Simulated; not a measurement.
# Ag2Eu2As2, a composed functional: a self-consistent calculation at fixed positions

Program: an electronic-structure code (development build), plane waves with its own PAW datasets. The cell is a crystal's, with a point defect. It was generated, and needn't be a real material.

## Input

Lengths are in Å, energies in eV and positions fractional. Keys for the starting density, mixing and convergence are left out.

```yaml
crystal:
  lattice:
    - [2.345763, 3.945699, -0.077628]
    - [-2.327801, 3.935329, 0.031459]
    - [-0.19583, -0.047852, 8.411464]
  atoms:
    - { symbol: Ag, position: [0.023014, 0.973055, 0.997538] }
    - { symbol: Eu, position: [0.016323, 0.985988, 0.499202] }
    - { symbol: As, position: [0.336391, 0.310327, 0.247231] }
    - { symbol: As, position: [0.682998, 0.646724, 0.751459] }
    - { symbol: Ag, position: [0.356663, 0.321183, 0.755647] }
    - { symbol: Eu, position: [0.669059, 0.677624, 0.247925] }
kpoints:
  mp_grid: { grid: [5, 5, 2], shift: [0.0, 0.0, 0.0] }
magnetization:
  spin_polarized: false
scf:
  occupations: { method: fermi_dirac }
  lower_state_search: standard
hamiltonian:
  pseudopotentials: { kind: paw }
  xc: { exchange: r2scan, correlation: pbe }
basis:
  ecutwfc: 500
```

## Result

- Free energy: -42480.5949 eV per cell, -7080.0992 eV per atom (its zero depends on the PAW datasets)
- Energy extrapolated to zero smearing: -42480.4640 eV per cell
- Valence electrons: 102
- k-points at the start of the run: 26
- Spin: not polarised

Electrons near each atom are the smooth valence density's integral over a sphere (radii in Å: Ag 1.40, Eu 1.40, As 1.40). The spheres may overlap, only waves up to 11 Å⁻¹ are summed, and the values aren't ionic charges.

| Atom | Electrons |
|---|---|
| Ag 1 | 17.84 |
| Eu 2 | 14.65 |
| As 3 | 14.34 |
| As 4 | 13.98 |
| Ag 5 | 18.07 |
| Eu 6 | 14.95 |

Long-wave Fourier components of the smooth valence density, as its integral over the cell times exp(-iG·r), in electrons:

| h k l | d, Å | Re | Im |
|---|---|---|---|
| 0 0 1 | 8.404 | 3.70 | 2.62 |
| 0 0 2 | 4.202 | -24.3 | 1.12 |
| 1 0 0 | 4.025 | 0.51 | -4.13 |
| 0 1 0 | 4.010 | 3.31 | -0.89 |
| 1 1 0 | 3.940 | 0.54 | 3.03 |
| 1 0 -1 | 3.697 | 1.65 | 0.76 |
| 0 1 1 | 3.668 | 5.85 | -2.81 |
| 1 1 -1 | 3.583 | 5.64 | -0.76 |
| 0 1 -1 | 3.572 | -0.59 | 4.77 |
| 1 0 1 | 3.567 | 3.39 | -3.29 |
| 1 1 1 | 3.552 | -0.19 | 2.57 |
| 1 0 -2 | 2.976 | 43.2 | -1.98 |
| 0 1 2 | 2.952 | 41.6 | 7.26 |
| 1 1 -2 | 2.891 | 43.6 | -2.82 |

This state isn't known to be the ground state.
